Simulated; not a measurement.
# Mn2O4, r2SCAN: a self-consistent calculation at fixed positions

Program: an electronic-structure code (development build), plane waves with its own PAW datasets. The cell is a known structure type with other elements put in, at an estimated volume. It was generated, and needn't be a real material.

## Input

Lengths are in Å, energies in eV and positions fractional. Keys for the starting density, mixing and convergence are left out.

```yaml
crystal:
  lattice:
    - [4.42862744, 0.0, 0.0]
    - [0.0, 4.42862744, 0.0]
    - [0.0, 0.0, 2.91116567]
  atoms:
    - { symbol: Mn, position: [0.0, 0.0, 0.0], spin: 3.0 }
    - { symbol: Mn, position: [0.5, 0.5, 0.5], spin: -3.0 }
    - { symbol: O, position: [0.304, 0.304, 0.0] }
    - { symbol: O, position: [0.696, 0.696, 0.0] }
    - { symbol: O, position: [0.804, 0.196, 0.5] }
    - { symbol: O, position: [0.196, 0.804, 0.5] }
kpoints:
  mp_grid: { grid: [4, 4, 6], shift: [0.5, 0.5, 0.0] }
magnetization:
  spin_polarized: true
scf:
  occupations: { method: fermi_dirac }
hamiltonian:
  pseudopotentials: { kind: paw }
  xc: r2scan
basis:
  ecutwfc: 500
```

## Result

- Free energy: -10083.9038 eV per cell, -1680.6506 eV per atom (its zero depends on the PAW datasets)
- Energy extrapolated to zero smearing: -10083.9016 eV per cell
- Valence electrons: 54
- k-points at the start of the run: 24
- Spin: collinear
- Total spin moment of the cell: about 0.0 μB

Electrons near each atom are the smooth valence density's integral over a sphere (radii in Å: Mn 1.40, O 0.95). The spheres may overlap, only waves up to 11 Å⁻¹ are summed, and the values aren't ionic charges. The spin moments are the program's own, from other spheres that don't overlap.

| Atom | Electrons | Spin moment, μB |
|---|---|---|
| Mn 1 | 15.67 | 2.45 |
| Mn 2 | 15.67 | -2.45 |
| O 3 | 5.75 | -0.04 |
| O 4 | 5.75 | -0.04 |
| O 5 | 5.75 | 0.04 |
| O 6 | 5.75 | 0.04 |

Long-wave Fourier components of the smooth valence density, as its integral over the cell times exp(-iG·r), in electrons:

| h k l | d, Å | Re | Im |
|---|---|---|---|
| 1 1 0 | 3.131 | 22.7 | 0.00 |
| 1 -1 0 | 3.131 | 22.7 | 0.00 |
| 0 1 1 | 2.433 | 12.6 | 0.00 |
| 0 1 -1 | 2.433 | 12.6 | 0.00 |
| 1 0 1 | 2.433 | 12.6 | 0.00 |
| 1 0 -1 | 2.433 | 12.6 | 0.00 |
| 0 2 0 | 2.214 | 5.74 | 0.00 |
| 2 0 0 | 2.214 | 5.74 | 0.00 |
| 1 1 1 | 2.132 | -11.7 | 0.00 |
| 1 1 -1 | 2.132 | -11.7 | 0.00 |
| 1 -1 1 | 2.132 | 11.7 | 0.00 |
| 1 -1 -1 | 2.132 | 11.7 | 0.00 |
| 1 2 0 | 1.980 | 7.10 | 0.00 |
| 1 -2 0 | 1.980 | -7.10 | 0.00 |

This state isn't known to be the ground state.
